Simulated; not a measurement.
# Ce4Cu4, a composed functional: a self-consistent calculation at fixed positions

Program: an electronic-structure code (development build), plane waves with its own PAW datasets. The cell matches entry 2310300 of the Crystallography Open Database, at 1.044 times its volume per atom.

## Input

Lengths are in Å, energies in eV and positions fractional. Keys for the starting density, mixing and convergence are left out.

```yaml
crystal:
  lattice:
    - [7.40429047, 0.0, 0.0]
    - [0.0, 4.36143138, 0.0]
    - [0.0, 0.0, 6.45086129]
  atoms:
    - { symbol: Ce, position: [0.167, 0.25, 0.1469] }
    - { symbol: Ce, position: [0.333, 0.75, 0.6469] }
    - { symbol: Ce, position: [0.667, 0.25, 0.3531] }
    - { symbol: Ce, position: [0.833, 0.75, 0.8531] }
    - { symbol: Cu, position: [0.0413, 0.25, 0.6034] }
    - { symbol: Cu, position: [0.4587, 0.75, 0.1034] }
    - { symbol: Cu, position: [0.5413, 0.25, 0.8966] }
    - { symbol: Cu, position: [0.9587, 0.75, 0.3966] }
kpoints:
  mp_grid: { grid: [3, 4, 3], shift: [0.5, 0.0, 0.0] }
magnetization:
  spin_polarized: false
scf:
  occupations: { method: fermi_dirac }
  lower_state_search: "off"
hamiltonian:
  pseudopotentials: { kind: paw }
  xc: { exchange: { rpw86: 0.27, slater: 0.73 }, correlation: pbesol }
basis:
  ecutwfc: 420
```

## Result

- Free energy: -51951.5082 eV per cell, -6493.9385 eV per atom (its zero depends on the PAW datasets)
- Energy extrapolated to zero smearing: -51950.9586 eV per cell
- Valence electrons: 124
- k-points at the start of the run: 12
- Spin: not polarised

Electrons near each atom are the smooth valence density's integral over a sphere (radii in Å: Ce 1.40, Cu 1.40). The spheres may overlap, only waves up to 11 Å⁻¹ are summed, and the values aren't ionic charges.

| Atom | Electrons |
|---|---|
| Ce 1 | 9.28 |
| Ce 2 | 9.28 |
| Ce 3 | 9.28 |
| Ce 4 | 9.28 |
| Cu 5 | 18.45 |
| Cu 6 | 18.45 |
| Cu 7 | 18.45 |
| Cu 8 | 18.45 |

Long-wave Fourier components of the smooth valence density, as its integral over the cell times exp(-iG·r), in electrons:

| h k l | d, Å | Re | Im |
|---|---|---|---|
| 1 0 1 | 4.864 | -42.8 | 0.00 |
| 1 0 -1 | 4.864 | -42.8 | 0.00 |
| 2 0 0 | 3.702 | 42.6 | 0.00 |
| 0 1 1 | 3.613 | 19.1 | 0.00 |
| 0 1 -1 | 3.613 | -19.1 | 0.00 |
| 1 1 1 | 3.247 | 1.60 | 0.00 |
| 1 1 -1 | 3.247 | 1.60 | 0.00 |
| 1 -1 1 | 3.247 | -1.60 | 0.00 |
| 1 -1 -1 | 3.247 | -1.60 | 0.00 |
| 0 0 2 | 3.225 | 10.5 | 0.00 |
| 2 0 1 | 3.211 | 4.10 | 0.00 |
| 2 0 -1 | 3.211 | -4.10 | 0.00 |
| 1 0 2 | 2.957 | -29.0 | 0.00 |
| 1 0 -2 | 2.957 | 29.0 | 0.00 |

This state isn't known to be the ground state.
